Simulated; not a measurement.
# Hg8O4Cl4, a composed functional: a self-consistent calculation at fixed positions

Program: an electronic-structure code (development build), plane waves with its own PAW datasets. The cell is a crystal's, with a point defect. It was generated, and needn't be a real material.

## Input

Lengths are in Å, energies in eV and positions fractional. Keys for the starting density, mixing and convergence are left out.

```yaml
crystal:
  lattice:
    - [-0.000623, 5.916962, -0.096826]
    - [2.174795, -3.050314, 5.715518]
    - [7.6097, 0.090805, -5.561503]
  atoms:
    - { symbol: Hg, position: [0.506187, 0.494565, 0.504046] }
    - { symbol: Hg, position: [0.019169, 0.521248, 0.997503] }
    - { symbol: O, position: [0.600434, 0.002429, 0.719944] }
    - { symbol: Hg, position: [0.393271, 0.969471, 0.243979] }
    - { symbol: Hg, position: [0.246315, 0.086775, 0.869045] }
    - { symbol: Hg, position: [0.12285, 0.906181, 0.605341] }
    - { symbol: Hg, position: [0.719746, 0.90517, 0.105634] }
    - { symbol: Hg, position: [0.851906, 0.097184, 0.407555] }
    - { symbol: O, position: [0.264864, 0.148029, 0.441918] }
    - { symbol: O, position: [0.108835, 0.849936, 0.063716] }
    - { symbol: O, position: [0.728808, 0.872096, 0.568835] }
    - { symbol: Hg, position: [0.902022, 0.157969, 0.917662] }
    - { symbol: Cl, position: [0.495972, 0.364232, 0.139789] }
    - { symbol: Cl, position: [0.119893, 0.618773, 0.340803] }
    - { symbol: Cl, position: [0.522827, 0.620018, 0.857291] }
    - { symbol: Cl, position: [0.890485, 0.37248, 0.643554] }
kpoints:
  mp_grid: { grid: [4, 3, 2], shift: [0.5, 0.5, 0.5] }
magnetization:
  spin_polarized: false
scf:
  occupations: { method: fermi_dirac }
  lower_state_search: "off"
hamiltonian:
  pseudopotentials: { kind: paw }
  xc: { exchange: r2scan, correlation: pbesol }
basis:
  ecutwfc: 500
```

## Result

- Free energy: -117351.8940 eV per cell, -7334.4934 eV per atom (its zero depends on the PAW datasets)
- Energy extrapolated to zero smearing: -117351.8800 eV per cell
- Valence electrons: 212
- k-points at the start of the run: 12
- Spin: not polarised

Electrons near each atom are the smooth valence density's integral over a sphere (radii in Å: Hg 1.40, O 0.95, Cl 1.28). The spheres may overlap, only waves up to 11 Å⁻¹ are summed, and the values aren't ionic charges.

| Atom | Electrons |
|---|---|
| Hg 1 | 18.47 |
| Hg 2 | 19.04 |
| O 3 | 5.38 |
| Hg 4 | 18.72 |
| Hg 5 | 18.80 |
| Hg 6 | 18.55 |
| Hg 7 | 18.67 |
| Hg 8 | 18.54 |
| O 9 | 5.61 |
| O 10 | 5.66 |
| O 11 | 5.49 |
| Hg 12 | 19.23 |
| Cl 13 | 6.21 |
| Cl 14 | 6.22 |
| Cl 15 | 6.21 |
| Cl 16 | 6.23 |

Long-wave Fourier components of the smooth valence density, as its integral over the cell times exp(-iG·r), in electrons:

| h k l | d, Å | Re | Im |
|---|---|---|---|
| 0 0 1 | 9.097 | 8.36 | -1.75 |
| 0 1 0 | 5.857 | 49.3 | -5.85 |
| 0 1 -1 | 5.641 | -8.04 | 2.78 |
| 1 -1 0 | 5.337 | 3.85 | 7.34 |
| 1 0 0 | 5.225 | 15.6 | -0.64 |
| 1 -1 1 | 4.888 | -12.0 | 24.8 |
| 1 0 -1 | 4.754 | 12.1 | -15.6 |
| 0 0 2 | 4.548 | 37.4 | 5.04 |
| 0 1 1 | 4.426 | 11.1 | -6.81 |
| 1 -1 -1 | 4.363 | -28.1 | -5.80 |
| 1 0 1 | 4.336 | 24.0 | 17.8 |
| 0 1 -2 | 4.157 | -64.3 | -6.43 |
| 1 -1 2 | 3.707 | 6.21 | 14.8 |
| 1 0 -2 | 3.627 | 17.0 | 1.99 |

This state isn't known to be the ground state.
